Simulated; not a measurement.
# CoO2Li, revPBE0: a self-consistent calculation at fixed positions

Program: an electronic-structure code (development build), plane waves with its own PAW datasets. The cell is a known structure type with other elements put in, at an estimated volume. It was generated, and needn't be a real material.

## Input

Lengths are in Å, energies in eV and positions fractional. Keys for the starting density, mixing and convergence are left out.

```yaml
crystal:
  lattice:
    - [2.807696, 0.0, 0.0]
    - [-1.403848, 0.810514, 4.873089]
    - [1.403848, -2.431542, 0.0]
  atoms:
    - { symbol: Co, position: [0.5, 0.5, 0.5], spin: 3.0 }
    - { symbol: O, position: [0.2418, 0.7254, 0.2418] }
    - { symbol: O, position: [0.7582, 0.2746, 0.7582] }
    - { symbol: Li, position: [0.0, 0.0, 0.0] }
kpoints:
  mp_grid: { grid: [5, 2, 5], shift: [0, 0, 0] }
magnetization:
  spin_polarized: true
scf:
  occupations: { method: fermi_dirac }
hamiltonian:
  pseudopotentials: { kind: paw }
  xc: revpbe0
basis:
  ecutwfc: 420
```

## Result

The hybrid ran on the mesh above. Its free energy and density were then corrected to a 7×4×7 mesh, by adding the change that a revPBE run showed between the two meshes.

- Free energy: -6470.2399 eV per cell, -1617.5600 eV per atom (its zero depends on the PAW datasets)
- Valence electrons: 32
- k-points at the start of the run: 18
- Spin: collinear, with every site's spin moment under 0.01 μB

Electrons near each atom are the smooth valence density's integral over a sphere (radii in Å: Co 1.39, O 0.95, Li 1.40). The spheres may overlap, only waves up to 11 Å⁻¹ are summed, and the values aren't ionic charges.

| Atom | Electrons |
|---|---|
| Co 1 | 17.52 |
| O 2 | 5.75 |
| O 3 | 5.75 |
| Li 4 | 3.37 |

Long-wave Fourier components of the smooth valence density, as its integral over the cell times exp(-iG·r), in electrons:

| h k l | d, Å | Re | Im |
|---|---|---|---|
| 0 1 0 | 4.873 | -14.1 | 0.00 |
| 0 2 0 | 2.437 | 5.45 | 0.00 |
| 1 0 0 | 2.399 | -8.90 | 0.00 |
| 0 0 1 | 2.399 | -8.90 | 0.00 |
| 1 -1 1 | 2.399 | -8.90 | 0.00 |
| 0 1 -1 | 2.307 | 5.09 | 0.00 |
| 1 0 1 | 2.307 | 5.09 | 0.00 |
| 1 -1 0 | 2.307 | 5.09 | 0.00 |
| 0 1 1 | 2.024 | 17.2 | 0.00 |
| 1 1 0 | 2.024 | 17.2 | 0.00 |
| 1 -2 1 | 2.024 | 17.2 | 0.00 |
| 1 -2 0 | 1.869 | -6.21 | 0.00 |
| 0 2 -1 | 1.869 | -6.21 | 0.00 |
| 1 1 1 | 1.869 | -6.21 | 0.00 |

This state isn't known to be the ground state. A hybrid can settle in a wrong state on a partly filled d or f shell, so these values are doubtful.
